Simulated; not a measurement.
# Si2Mg, PBE: a self-consistent calculation at fixed positions

Program: an electronic-structure code (development build), plane waves with its own PAW datasets. The cell is a known structure type with other elements put in, then strained and with its atoms displaced. It was generated, and needn't be a real material.

## Input

Lengths are in Å, energies in eV and positions fractional. Keys for the starting density, mixing and convergence are left out.

```yaml
crystal:
  lattice:
    - [3.495858, -0.052466, 0.033062]
    - [-1.793366, 2.966628, 0.039178]
    - [0.039005, 0.07589, 4.022303]
  atoms:
    - { symbol: Si, position: [0.324183, 0.611158, 0.485172] }
    - { symbol: Si, position: [0.663676, 0.305362, 0.484441] }
    - { symbol: Mg, position: [0.951631, 0.977876, 0.991867] }
kpoints:
  mp_grid: { grid: [6, 6, 5], shift: [0.0, 0.0, 0.5] }
magnetization:
  spin_polarized: false
scf:
  occupations: { method: fermi_dirac }
  lower_state_search: "off"
hamiltonian:
  pseudopotentials: { kind: paw }
  xc: pbe
basis:
  ecutwfc: 420
```

## Result

- Free energy: -3191.8554 eV per cell, -1063.9518 eV per atom (its zero depends on the PAW datasets)
- Energy extrapolated to zero smearing: -3191.8404 eV per cell
- Valence electrons: 18
- k-points at the start of the run: 92
- Spin: not polarised

Electrons near each atom are the smooth valence density's integral over a sphere (radii in Å: Si 1.40, Mg 1.40). The spheres may overlap, only waves up to 11 Å⁻¹ are summed, and the values aren't ionic charges.

| Atom | Electrons |
|---|---|
| Si 1 | 4.62 |
| Si 2 | 4.60 |
| Mg 3 | 9.17 |

Long-wave Fourier components of the smooth valence density, as its integral over the cell times exp(-iG·r), in electrons:

| h k l | d, Å | Re | Im |
|---|---|---|---|
| 0 0 1 | 4.020 | 3.90 | 0.01 |
| 1 -1 0 | 3.045 | 5.97 | 1.45 |
| 1 0 0 | 2.963 | 5.62 | 2.09 |
| 0 1 0 | 2.938 | 5.71 | 0.63 |
| 1 -1 -1 | 2.430 | 6.80 | 0.58 |
| 1 0 1 | 2.428 | 6.50 | 2.29 |
| 1 -1 1 | 2.424 | 6.69 | 1.31 |
| 0 1 1 | 2.416 | 6.82 | 1.41 |
| 1 0 -1 | 2.345 | 6.46 | 1.54 |
| 0 1 -1 | 2.330 | 6.69 | 0.63 |
| 0 0 2 | 2.010 | 5.91 | 0.63 |
| 2 -1 0 | 1.747 | 4.27 | 2.44 |
| 1 -2 0 | 1.732 | 4.86 | 0.31 |
| 1 0 2 | 1.692 | 4.78 | 2.03 |

This state isn't known to be the ground state.
